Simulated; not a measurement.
# Sc4Tb4Ir4, PBE: a self-consistent calculation at fixed positions

Program: an electronic-structure code (development build), plane waves with its own PAW datasets. The cell is a known structure type with other elements put in, then strained and with its atoms displaced. It was generated, and needn't be a real material.

## Input

Lengths are in Å, energies in eV and positions fractional. Keys for the starting density, mixing and convergence are left out.

```yaml
crystal:
  lattice:
    - [6.814941, -0.044556, -0.013782]
    - [-0.027658, 4.257379, 0.044279]
    - [-0.015343, 0.079414, 7.476256]
  atoms:
    - { symbol: Sc, position: [0.201874, 0.234806, 0.109562] }
    - { symbol: Sc, position: [0.304529, 0.756554, 0.625158] }
    - { symbol: Sc, position: [0.707302, 0.253746, 0.393852] }
    - { symbol: Sc, position: [0.796669, 0.746006, 0.883243] }
    - { symbol: Tb, position: [0.995936, 0.257855, 0.688471] }
    - { symbol: Tb, position: [0.512763, 0.738936, 0.195018] }
    - { symbol: Tb, position: [0.488557, 0.240382, 0.81381] }
    - { symbol: Tb, position: [0.013783, 0.753883, 0.310242] }
    - { symbol: Ir, position: [0.338716, 0.272271, 0.435452] }
    - { symbol: Ir, position: [0.166709, 0.716245, 0.945091] }
    - { symbol: Ir, position: [0.845327, 0.261218, 0.052646] }
    - { symbol: Ir, position: [0.644871, 0.733636, 0.553359] }
kpoints:
  mp_grid: { grid: [3, 4, 3], shift: [0.0, 0.0, 0.5] }
magnetization:
  spin_polarized: false
scf:
  occupations: { method: gaussian, width: 0.0137 }
  lower_state_search: "off"
hamiltonian:
  pseudopotentials: { kind: paw }
  xc: pbe
basis:
  ecutwfc: 420
```

## Result

- Free energy: -96040.6678 eV per cell, -8003.3890 eV per atom (its zero depends on the PAW datasets)
- Energy extrapolated to zero smearing: -96040.6650 eV per cell
- Valence electrons: 188
- k-points at the start of the run: 19
- Spin: not polarised

Electrons near each atom are the smooth valence density's integral over a sphere (radii in Å: Sc 1.40, Tb 1.40, Ir 1.40). The spheres may overlap, only waves up to 11 Å⁻¹ are summed, and the values aren't ionic charges.

| Atom | Electrons |
|---|---|
| Sc 1 | 10.39 |
| Sc 2 | 10.35 |
| Sc 3 | 10.27 |
| Sc 4 | 10.23 |
| Tb 5 | 17.12 |
| Tb 6 | 17.14 |
| Tb 7 | 17.14 |
| Tb 8 | 17.10 |
| Ir 9 | 16.23 |
| Ir 10 | 16.30 |
| Ir 11 | 16.26 |
| Ir 12 | 16.33 |

Long-wave Fourier components of the smooth valence density, as its integral over the cell times exp(-iG·r), in electrons:

| h k l | d, Å | Re | Im |
|---|---|---|---|
| 0 0 1 | 7.475 | 0.29 | 0.01 |
| 1 0 0 | 6.814 | -1.33 | -2.18 |
| 1 0 -1 | 5.046 | 13.7 | -0.30 |
| 1 0 1 | 5.026 | 14.2 | -1.12 |
| 0 1 0 | 4.256 | -6.60 | -0.17 |
| 0 0 2 | 3.737 | 1.01 | 2.33 |
| 0 1 1 | 3.733 | 13.9 | -0.73 |
| 0 1 -1 | 3.666 | -13.8 | -0.98 |
| 1 -1 0 | 3.631 | -0.20 | 2.93 |
| 1 1 0 | 3.589 | -0.21 | -2.06 |
| 2 0 0 | 3.407 | 9.78 | -1.08 |
| 1 -1 -1 | 3.292 | -14.3 | 3.12 |
| 1 0 -2 | 3.282 | 0.32 | 2.61 |
| 1 0 2 | 3.272 | 0.27 | 0.56 |

This state isn't known to be the ground state.
